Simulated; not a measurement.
# Si4Ir4La2, PBE: a self-consistent calculation at fixed positions

Program: an electronic-structure code (development build), plane waves with its own PAW datasets. The cell is disordered. It was generated, and needn't be a real material.

## Input

Lengths are in Å, energies in eV and positions fractional. Keys for the starting density, mixing and convergence are left out.

```yaml
crystal:
  lattice:
    - [6.169729, -1.56364, 0.979584]
    - [0.45759, 5.594076, -0.195262]
    - [-0.298161, -0.595697, 5.078461]
  atoms:
    - { symbol: Si, position: [0.319617, 0.29445, 0.44937] }
    - { symbol: Si, position: [0.533019, 0.614933, 0.625471] }
    - { symbol: Si, position: [0.750037, 0.95811, 0.729402] }
    - { symbol: Si, position: [0.714763, 0.308688, 0.604815] }
    - { symbol: Ir, position: [0.831144, 0.149308, 0.165109] }
    - { symbol: Ir, position: [0.248792, 0.492856, 0.949903] }
    - { symbol: Ir, position: [0.382815, 0.893808, 0.25777] }
    - { symbol: Ir, position: [0.044902, 0.523468, 0.416437] }
    - { symbol: La, position: [0.171844, 0.957095, 0.800853] }
    - { symbol: La, position: [0.735112, 0.618467, 0.078157] }
kpoints:
  mp_grid: { grid: [3, 4, 4], shift: [0.0, 0.5, 0.0] }
magnetization:
  spin_polarized: false
scf:
  occupations: { method: fermi_dirac }
  lower_state_search: "off"
hamiltonian:
  pseudopotentials: { kind: paw }
  xc: pbe
basis:
  ecutwfc: 420
```

## Result

- Free energy: -62784.0735 eV per cell, -6278.4074 eV per atom (its zero depends on the PAW datasets)
- Energy extrapolated to zero smearing: -62783.9813 eV per cell
- Valence electrons: 106
- k-points at the start of the run: 24
- Spin: not polarised

Electrons near each atom are the smooth valence density's integral over a sphere (radii in Å: Si 1.40, Ir 1.40, La 1.40). The spheres may overlap, only waves up to 11 Å⁻¹ are summed, and the values aren't ionic charges.

| Atom | Electrons |
|---|---|
| Si 1 | 3.80 |
| Si 2 | 4.14 |
| Si 3 | 3.85 |
| Si 4 | 4.01 |
| Ir 5 | 16.18 |
| Ir 6 | 16.10 |
| Ir 7 | 16.02 |
| Ir 8 | 16.18 |
| La 9 | 8.51 |
| La 10 | 8.54 |

Long-wave Fourier components of the smooth valence density, as its integral over the cell times exp(-iG·r), in electrons:

| h k l | d, Å | Re | Im |
|---|---|---|---|
| 1 0 0 | 6.315 | 9.02 | -11.3 |
| 0 1 0 | 5.483 | -8.11 | 3.54 |
| 0 0 1 | 5.035 | 9.92 | -19.9 |
| 1 -1 0 | 4.495 | -21.9 | 16.7 |
| 1 0 1 | 4.143 | 3.32 | 0.07 |
| 0 1 -1 | 3.991 | 2.27 | 4.49 |
| 1 1 0 | 3.858 | 0.02 | -0.90 |
| 1 0 -1 | 3.758 | -10.6 | 0.70 |
| 1 -1 1 | 3.708 | 18.2 | 32.2 |
| 0 1 1 | 3.478 | 1.39 | -7.55 |
| 2 0 0 | 3.158 | -14.9 | 9.04 |
| 1 1 -1 | 3.117 | 20.0 | 0.53 |
| 1 -1 -1 | 3.084 | 3.30 | -8.90 |
| 1 1 1 | 3.011 | 2.05 | 5.68 |

This state isn't known to be the ground state.
